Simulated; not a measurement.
# N6NiMoSr2, PBE: a self-consistent calculation at fixed positions

Program: an electronic-structure code (development build), plane waves with its own PAW datasets. The cell is a known structure type with other elements put in, at an estimated volume. It was generated, and needn't be a real material.

## Input

Lengths are in Å, energies in eV and positions fractional. Keys for the starting density, mixing and convergence are left out.

```yaml
crystal:
  lattice:
    - [0.0, 5.54172, 0.0]
    - [5.54172, 0.0, 0.0]
    - [2.77086, 2.77086, -3.942307]
  atoms:
    - { symbol: "N", position: [0.2426, 0.2426, 0.5148] }
    - { symbol: "N", position: [0.7574, 0.7574, 0.4852] }
    - { symbol: Ni, position: [0.5, 0.5, 0.0] }
    - { symbol: Mo, position: [0.0, 0.0, 0.0] }
    - { symbol: Sr, position: [0.75, 0.25, 0.5] }
    - { symbol: Sr, position: [0.25, 0.75, 0.5] }
    - { symbol: "N", position: [0.2187, 0.2689, 0.0] }
    - { symbol: "N", position: [0.2689, 0.7813, 0.0] }
    - { symbol: "N", position: [0.7813, 0.7311, 0.0] }
    - { symbol: "N", position: [0.7311, 0.2187, 0.0] }
kpoints:
  mp_grid: { grid: [4, 4, 5], shift: [0.0, 0.0, 0.5] }
magnetization:
  spin_polarized: false
scf:
  occupations: { method: gaussian, width: 0.0115 }
  lower_state_search: "off"
hamiltonian:
  pseudopotentials: { kind: paw }
  xc: pbe
basis:
  ecutwfc: 420
```

## Result

- Free energy: -20185.5556 eV per cell, -2018.5556 eV per atom (its zero depends on the PAW datasets)
- Energy extrapolated to zero smearing: -20185.5551 eV per cell
- Valence electrons: 82
- k-points at the start of the run: 42
- Spin: not polarised

Electrons near each atom are the smooth valence density's integral over a sphere (radii in Å: N 1.02, Ni 1.38, Mo 1.40, Sr 1.40). The spheres may overlap, only waves up to 11 Å⁻¹ are summed, and the values aren't ionic charges.

| Atom | Electrons |
|---|---|
| N 1 | 4.77 |
| N 2 | 4.77 |
| Ni 3 | 18.18 |
| Mo 4 | 14.11 |
| Sr 5 | 8.14 |
| Sr 6 | 8.14 |
| N 7 | 4.78 |
| N 8 | 4.78 |
| N 9 | 4.78 |
| N 10 | 4.78 |

Long-wave Fourier components of the smooth valence density, as its integral over the cell times exp(-iG·r), in electrons:

| h k l | d, Å | Re | Im |
|---|---|---|---|
| 0 1 0 | 4.534 | -4.13 | 0.00 |
| 0 1 1 | 4.534 | -4.13 | 0.00 |
| 1 0 0 | 4.534 | -4.13 | 0.00 |
| 1 0 1 | 4.534 | -4.14 | 0.00 |
| 0 0 1 | 3.942 | 20.3 | 0.00 |
| 1 1 1 | 3.919 | 19.8 | 0.00 |
| 1 -1 0 | 3.919 | 19.8 | 0.00 |
| 1 1 0 | 2.779 | 21.7 | 0.00 |
| 1 1 2 | 2.779 | 21.7 | 0.00 |
| 1 -1 1 | 2.779 | 21.7 | 0.00 |
| 1 -1 -1 | 2.779 | 21.7 | 0.00 |
| 0 2 1 | 2.771 | 22.6 | 0.00 |
| 2 0 1 | 2.771 | 22.6 | 0.00 |
| 0 1 2 | 2.375 | -6.48 | 0.00 |

This state isn't known to be the ground state.
